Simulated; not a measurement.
# Ce2O6B2, PBEsol +U: a self-consistent calculation at fixed positions

Program: an electronic-structure code (development build), plane waves with its own PAW datasets. The cell is strained, with displaced atoms. It was generated, and needn't be a real material.

## Input

Lengths are in Å, energies in eV and positions fractional. Keys for the starting density, mixing and convergence are left out.

```yaml
crystal:
  lattice:
    - [6.142464, 0.083436, -0.001274]
    - [0.066981, 5.012198, 0.106109]
    - [-1.213432, 0.066147, 3.853837]
  atoms:
    - { symbol: Ce, position: [0.802675, 0.260654, 0.599226], spin: -1.0 }
    - { symbol: Ce, position: [0.204998, 0.740578, 0.388917], spin: 1.0 }
    - { symbol: O, position: [0.373482, 0.258097, 0.314691] }
    - { symbol: O, position: [0.626214, 0.729976, 0.68423] }
    - { symbol: B, position: [0.234113, 0.262831, 0.028976] }
    - { symbol: B, position: [0.783065, 0.74558, 0.998469] }
    - { symbol: O, position: [0.163281, 0.012579, 0.862988] }
    - { symbol: O, position: [0.828536, 0.517642, 0.159895] }
    - { symbol: O, position: [0.82403, 0.971426, 0.170668] }
    - { symbol: O, position: [0.187263, 0.478539, 0.846072] }
kpoints:
  mp_grid: { grid: [3, 4, 5], shift: [0.5, 0.5, 0.5] }
magnetization:
  spin_polarized: true
scf:
  occupations: { method: fermi_dirac }
hamiltonian:
  pseudopotentials: { kind: paw }
  xc: pbesol
  hubbard:
    projectors: all-electron-ortho-atomic
    sites:
      - { species: Ce, l: f, u_eff: 3.07 }
      - { species: O, l: p, u_eff: 0.0 }
    v: [{ species: [Ce, O], l: [f, p], v: 0.5, r_cut: 2.648 }]
basis:
  ecutwfc: 420
```

## Result

- Free energy: -16651.1883 eV per cell, -1665.1188 eV per atom (its zero depends on the PAW datasets)
- Energy extrapolated to zero smearing: -16651.1883 eV per cell
- Valence electrons: 66
- k-points at the start of the run: 30
- Spin: collinear
- Total spin moment of the cell: about 0.0 μB

Electrons near each atom are the smooth valence density's integral over a sphere (radii in Å: Ce 1.40, O 0.95, B 1.15). The spheres may overlap, only waves up to 11 Å⁻¹ are summed, and the values aren't ionic charges. The spin moments are the program's own, from other spheres that don't overlap.

| Atom | Electrons | Spin moment, μB |
|---|---|---|
| Ce 1 | 9.38 | -0.90 |
| Ce 2 | 9.37 | 0.90 |
| O 3 | 6.01 | 0.00 |
| O 4 | 5.86 | 0.00 |
| B 5 | 6.52 | 0.00 |
| B 6 | 6.20 | 0.00 |
| O 7 | 5.84 | 0.00 |
| O 8 | 6.02 | 0.00 |
| O 9 | 5.92 | 0.00 |
| O 10 | 6.02 | 0.00 |

Long-wave Fourier components of the smooth valence density, as its integral over the cell times exp(-iG·r), in electrons:

| h k l | d, Å | Re | Im |
|---|---|---|---|
| 1 0 0 | 5.855 | 8.45 | -0.20 |
| 0 1 0 | 5.007 | -2.20 | 0.41 |
| 1 1 0 | 3.880 | 0.39 | 0.21 |
| 0 0 1 | 3.851 | 0.37 | -1.38 |
| 1 0 -1 | 3.783 | 5.00 | -0.78 |
| 1 -1 0 | 3.735 | 1.67 | 0.02 |
| 0 1 1 | 3.118 | 0.09 | -0.41 |
| 1 -1 -1 | 3.043 | 16.3 | -0.96 |
| 1 1 -1 | 2.994 | -16.5 | -0.65 |
| 0 1 -1 | 2.992 | 1.69 | 0.98 |
| 2 0 0 | 2.928 | -20.0 | 0.79 |
| 1 0 1 | 2.848 | 7.23 | -1.32 |
| 2 0 -1 | 2.767 | -18.8 | -1.55 |
| 2 1 0 | 2.571 | 11.3 | -0.86 |

This state isn't known to be the ground state. An open f shell has many self-consistent states, and a run often ends in a higher one.
